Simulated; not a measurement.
# Mg8Ir, r2SCAN: a self-consistent calculation at fixed positions

Program: an electronic-structure code (development build), plane waves with its own PAW datasets. The system is an isolated atom, molecule or cluster in a periodic box.

## Input

Lengths are in Å, energies in eV and positions fractional. Keys for the starting density, mixing and convergence are left out.

```yaml
crystal:
  lattice:
    - [10.318552, 0.0, 0.0]
    - [0.0, 10.318552, 0.0]
    - [0.0, 0.0, 10.318552]
  atoms:
    - { symbol: Mg, position: [0.653442849, 0.346557151, 0.346557151] }
    - { symbol: Mg, position: [0.346557151, 0.653442849, 0.346557151] }
    - { symbol: Mg, position: [0.346557151, 0.346557151, 0.653442849] }
    - { symbol: Mg, position: [0.653442849, 0.653442849, 0.653442849] }
    - { symbol: Mg, position: [0.346557151, 0.346557151, 0.346557151] }
    - { symbol: Ir, position: [0.5, 0.5, 0.5], spin: 1 }
    - { symbol: Mg, position: [0.653442849, 0.653442849, 0.346557151] }
    - { symbol: Mg, position: [0.653442849, 0.346557151, 0.653442849] }
    - { symbol: Mg, position: [0.346557151, 0.653442849, 0.653442849] }
kpoints:
  mp_grid: { grid: [1, 1, 1], shift: [0.0, 0.0, 0.0] }
magnetization:
  spin_polarized: true
scf:
  occupations: { method: fermi_dirac, width: 0.0225 }
hamiltonian:
  pseudopotentials: { kind: paw }
  xc: r2scan
basis:
  ecutwfc: 500
```

## Result

- Free energy: -27351.0522 eV per cell, -3039.0058 eV per atom (its zero depends on the PAW datasets)
- Energy extrapolated to zero smearing: -27351.0521 eV per cell
- Valence electrons: 97
- k-points at the start of the run: 1 (the crystal's symmetry wasn't imposed)
- Spin: collinear
- Total spin moment of the cell: about 1.0 μB

Electrons near each atom are the smooth valence density's integral over a sphere (radii in Å: Mg 1.40, Ir 1.40). The spheres may overlap, only waves up to 11 Å⁻¹ are summed, and the values aren't ionic charges. The spin moments are the program's own, from other spheres that don't overlap.

| Atom | Electrons | Spin moment, μB |
|---|---|---|
| Mg 1 | 8.78 | -0.07 |
| Mg 2 | 8.78 | 0.09 |
| Mg 3 | 8.78 | -0.07 |
| Mg 4 | 8.74 | 0.09 |
| Mg 5 | 8.74 | 0.10 |
| Ir 6 | 15.95 | 0.22 |
| Mg 7 | 8.78 | 0.08 |
| Mg 8 | 8.77 | -0.09 |
| Mg 9 | 8.78 | 0.08 |

Long-wave Fourier components of the smooth valence density, as its integral over the cell times exp(-iG·r), in electrons:

| h k l | d, Å | Re | Im |
|---|---|---|---|
| 0 0 1 | 10.319 | -59.9 | 0.01 |
| 0 1 0 | 10.319 | -59.9 | 0.00 |
| 1 0 0 | 10.319 | -59.9 | 0.01 |
| 0 1 1 | 7.296 | 39.7 | -0.01 |
| 0 1 -1 | 7.296 | 39.4 | 0.02 |
| 1 0 1 | 7.296 | 39.7 | 0.03 |
| 1 0 -1 | 7.296 | 39.4 | 0.00 |
| 1 1 0 | 7.296 | 39.7 | -0.01 |
| 1 -1 0 | 7.296 | 39.4 | -0.02 |
| 1 1 1 | 5.957 | -28.1 | 0.00 |
| 1 1 -1 | 5.957 | -28.2 | 0.01 |
| 1 -1 1 | 5.957 | -28.1 | 0.00 |
| 1 -1 -1 | 5.957 | -28.2 | -0.01 |
| 0 0 2 | 5.159 | -9.22 | -0.01 |

This state isn't known to be the ground state.
